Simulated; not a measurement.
# TeIPb, PBE: a self-consistent calculation at fixed positions

Program: an electronic-structure code (development build), plane waves with its own PAW datasets. The cell is a known structure type with other elements put in, at an estimated volume. It was generated, and needn't be a real material.

## Input

Lengths are in Å, energies in eV and positions fractional. Keys for the starting density, mixing and convergence are left out.

```yaml
crystal:
  lattice:
    - [4.355244, 0.0, 0.0]
    - [-2.177622, 3.771755, 0.0]
    - [0.0, 0.0, 6.849538]
  atoms:
    - { symbol: Te, position: [0.6667, 0.3333, 0.4227] }
    - { symbol: I, position: [0.3333, 0.6667, 0.7214] }
    - { symbol: Pb, position: [0.0, 0.0, 0.0] }
kpoints:
  mp_grid: { grid: [5, 5, 3], shift: [0.0, 0.0, 0.0] }
magnetization:
  spin_polarized: false
scf:
  occupations: { method: cold, width: 0.0197 }
  lower_state_search: "off"
hamiltonian:
  pseudopotentials: { kind: paw }
  xc: pbe
basis:
  ecutwfc: 420
```

## Result

- Free energy: -26398.5126 eV per cell, -8799.5042 eV per atom (its zero depends on the PAW datasets)
- Energy extrapolated to zero smearing: -26398.5122 eV per cell
- Valence electrons: 47
- k-points at the start of the run: 24
- Spin: not polarised

Electrons near each atom are the smooth valence density's integral over a sphere (radii in Å: Te 1.40, I 1.40, Pb 1.40). The spheres may overlap, only waves up to 11 Å⁻¹ are summed, and the values aren't ionic charges.

| Atom | Electrons |
|---|---|
| Te 1 | 13.94 |
| I 2 | 15.05 |
| Pb 3 | 11.85 |

Long-wave Fourier components of the smooth valence density, as its integral over the cell times exp(-iG·r), in electrons:

| h k l | d, Å | Re | Im |
|---|---|---|---|
| 0 0 1 | 6.849 | -3.23 | 8.15 |
| 0 1 0 | 3.772 | -2.44 | 0.70 |
| 1 0 0 | 3.772 | -2.44 | -0.70 |
| 1 -1 0 | 3.772 | -2.46 | 0.70 |
| 0 0 2 | 3.425 | 3.72 | 4.74 |
| 0 1 1 | 3.304 | 0.19 | 3.10 |
| 0 1 -1 | 3.304 | 27.0 | 9.09 |
| 1 0 1 | 3.304 | 27.0 | -9.09 |
| 1 0 -1 | 3.304 | 0.19 | -3.10 |
| 1 -1 1 | 3.304 | 0.20 | 3.09 |
| 1 -1 -1 | 3.304 | 27.0 | 9.10 |
| 0 1 2 | 2.535 | 16.2 | -12.6 |
| 0 1 -2 | 2.535 | -0.27 | -9.12 |
| 1 0 2 | 2.535 | -0.27 | 9.12 |

This state isn't known to be the ground state.
